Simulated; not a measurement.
# Sc3SnB, PBE: a self-consistent calculation at fixed positions

Program: an electronic-structure code (development build), plane waves with its own PAW datasets. The cell matches entry 1511324 of the Crystallography Open Database, at 0.990 times its volume per atom.

## Input

Lengths are in Å, energies in eV and positions fractional. Keys for the starting density, mixing and convergence are left out.

```yaml
crystal:
  lattice:
    - [4.55496, 0.0, 0.0]
    - [0.0, 4.55496, 0.0]
    - [0.0, 0.0, 4.55496]
  atoms:
    - { symbol: Sc, position: [0.0, 0.5, 0.5] }
    - { symbol: Sc, position: [0.5, 0.0, 0.5] }
    - { symbol: Sc, position: [0.5, 0.5, 0.0] }
    - { symbol: Sn, position: [0.0, 0.0, 0.0] }
    - { symbol: B, position: [0.5, 0.5, 0.5] }
kpoints:
  mp_grid: { grid: [4, 4, 4], shift: [0.0, 0.0, 0.0] }
magnetization:
  spin_polarized: false
scf:
  occupations: { method: fermi_dirac, width: 0.0284 }
  lower_state_search: "off"
hamiltonian:
  pseudopotentials: { kind: paw }
  xc: pbe
basis:
  ecutwfc: 420
```

## Result

- Free energy: -12590.4725 eV per cell, -2518.0945 eV per atom (its zero depends on the PAW datasets)
- Energy extrapolated to zero smearing: -12590.4686 eV per cell
- Valence electrons: 50
- k-points at the start of the run: 10
- Spin: not polarised

Electrons near each atom are the smooth valence density's integral over a sphere (radii in Å: Sc 1.40, Sn 1.40, B 1.15). The spheres may overlap, only waves up to 11 Å⁻¹ are summed, and the values aren't ionic charges.

| Atom | Electrons |
|---|---|
| Sc 1 | 9.70 |
| Sc 2 | 9.70 |
| Sc 3 | 9.70 |
| Sn 4 | 12.35 |
| B 5 | 3.05 |

Long-wave Fourier components of the smooth valence density, as its integral over the cell times exp(-iG·r), in electrons:

| h k l | d, Å | Re | Im |
|---|---|---|---|
| 0 0 1 | 4.555 | 0.09 | 0.00 |
| 0 1 0 | 4.555 | 0.09 | 0.00 |
| 1 0 0 | 4.555 | 0.09 | 0.00 |
| 0 1 1 | 3.221 | 3.77 | 0.00 |
| 0 1 -1 | 3.221 | 3.77 | 0.00 |
| 1 0 1 | 3.221 | 3.77 | 0.00 |
| 1 0 -1 | 3.221 | 3.77 | 0.00 |
| 1 1 0 | 3.221 | 3.77 | 0.00 |
| 1 -1 0 | 3.221 | 3.77 | 0.00 |
| 1 1 1 | 2.630 | 22.8 | 0.00 |
| 1 1 -1 | 2.630 | 22.8 | 0.00 |
| 1 -1 1 | 2.630 | 22.8 | 0.00 |
| 1 -1 -1 | 2.630 | 22.8 | 0.00 |
| 0 0 2 | 2.277 | 21.3 | 0.00 |

This state isn't known to be the ground state.
